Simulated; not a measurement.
# Ti2Cs4Cl12, a composed functional: a self-consistent calculation at fixed positions

Program: an electronic-structure code (development build), plane waves with its own PAW datasets. The cell is strained, with displaced atoms. It was generated, and needn't be a real material.

## Input

Lengths are in Å, energies in eV and positions fractional. Keys for the starting density, mixing and convergence are left out.

```yaml
crystal:
  lattice:
    - [-4.959562, 0.036474, 5.003729]
    - [4.989501, -0.000674, 5.033668]
    - [-0.037148, 10.061459, 0.035801]
  atoms:
    - { symbol: Ti, position: [0.999845, 0.995355, 0.020083] }
    - { symbol: Ti, position: [0.499572, 0.494082, 0.494825] }
    - { symbol: Cs, position: [0.971157, 0.502151, 0.240143] }
    - { symbol: Cs, position: [0.490743, 0.017638, 0.762757] }
    - { symbol: Cs, position: [0.003513, 0.504511, 0.743186] }
    - { symbol: Cs, position: [0.509934, 0.990343, 0.24648] }
    - { symbol: Cl, position: [0.300068, 0.724278, 0.506083] }
    - { symbol: Cl, position: [0.768021, 0.229901, 0.996446] }
    - { symbol: Cl, position: [0.998806, 0.006138, 0.226908] }
    - { symbol: Cl, position: [0.506003, 0.508386, 0.730688] }
    - { symbol: Cl, position: [0.249582, 0.779826, 0.000449] }
    - { symbol: Cl, position: [0.742029, 0.254729, 0.501028] }
    - { symbol: Cl, position: [0.009512, 0.002364, 0.770616] }
    - { symbol: Cl, position: [0.515513, 0.50458, 0.267149] }
    - { symbol: Cl, position: [0.243044, 0.23006, 0.005877] }
    - { symbol: Cl, position: [0.73026, 0.709987, 0.48608] }
    - { symbol: Cl, position: [0.259627, 0.273897, 0.495784] }
    - { symbol: Cl, position: [0.771563, 0.779258, 0.999869] }
kpoints:
  mp_grid: { grid: [3, 3, 2], shift: [0.0, 0.5, 0.0] }
magnetization:
  spin_polarized: false
scf:
  occupations: { method: fermi_dirac, width: 0.0129 }
  lower_state_search: "off"
hamiltonian:
  pseudopotentials: { kind: paw }
  xc: { exchange: { rpbe: 0.22, slater: 0.78 }, correlation: pbe }
basis:
  ecutwfc: 420
```

## Result

- Free energy: -39359.5034 eV per cell, -2186.6391 eV per atom (its zero depends on the PAW datasets)
- Energy extrapolated to zero smearing: -39359.5034 eV per cell
- Valence electrons: 144
- k-points at the start of the run: 10
- Spin: not polarised

Electrons near each atom are the smooth valence density's integral over a sphere (radii in Å: Ti 1.40, Cs 1.40, Cl 1.28). The spheres may overlap, only waves up to 11 Å⁻¹ are summed, and the values aren't ionic charges.

| Atom | Electrons |
|---|---|
| Ti 1 | 11.42 |
| Ti 2 | 11.43 |
| Cs 3 | 6.68 |
| Cs 4 | 6.67 |
| Cs 5 | 6.67 |
| Cs 6 | 6.67 |
| Cl 7 | 6.27 |
| Cl 8 | 6.19 |
| Cl 9 | 6.29 |
| Cl 10 | 6.19 |
| Cl 11 | 6.19 |
| Cl 12 | 6.17 |
| Cl 13 | 6.16 |
| Cl 14 | 6.22 |
| Cl 15 | 6.18 |
| Cl 16 | 6.24 |
| Cl 17 | 6.19 |
| Cl 18 | 6.22 |

Long-wave Fourier components of the smooth valence density, as the integral over the cell of the density times exp(-iG·r), in electrons:

| h k l | d, Å | Re | Im |
|---|---|---|---|
| 0 0 1 | 10.061 | 1.21 | -2.22 |
| 0 1 0 | 7.087 | 0.12 | -0.40 |
| 1 0 0 | 7.045 | -1.66 | 1.83 |
| 1 0 1 | 5.799 | 30.4 | -1.17 |
| 0 1 -1 | 5.795 | 29.8 | 1.34 |
| 0 1 1 | 5.793 | 31.5 | -0.10 |
| 1 0 -1 | 5.743 | 24.3 | 0.21 |
| 0 0 2 | 5.030 | 18.2 | -2.08 |
| 1 1 0 | 5.019 | 18.6 | -3.18 |
| 1 -1 0 | 4.974 | 18.9 | -0.35 |
| 1 1 1 | 4.504 | -2.12 | 1.01 |
| 1 1 -1 | 4.478 | 0.83 | 1.58 |
| 1 -1 1 | 4.472 | -0.41 | -4.18 |
| 1 -1 -1 | 4.446 | -1.13 | 0.73 |

This state isn't known to be the ground state.
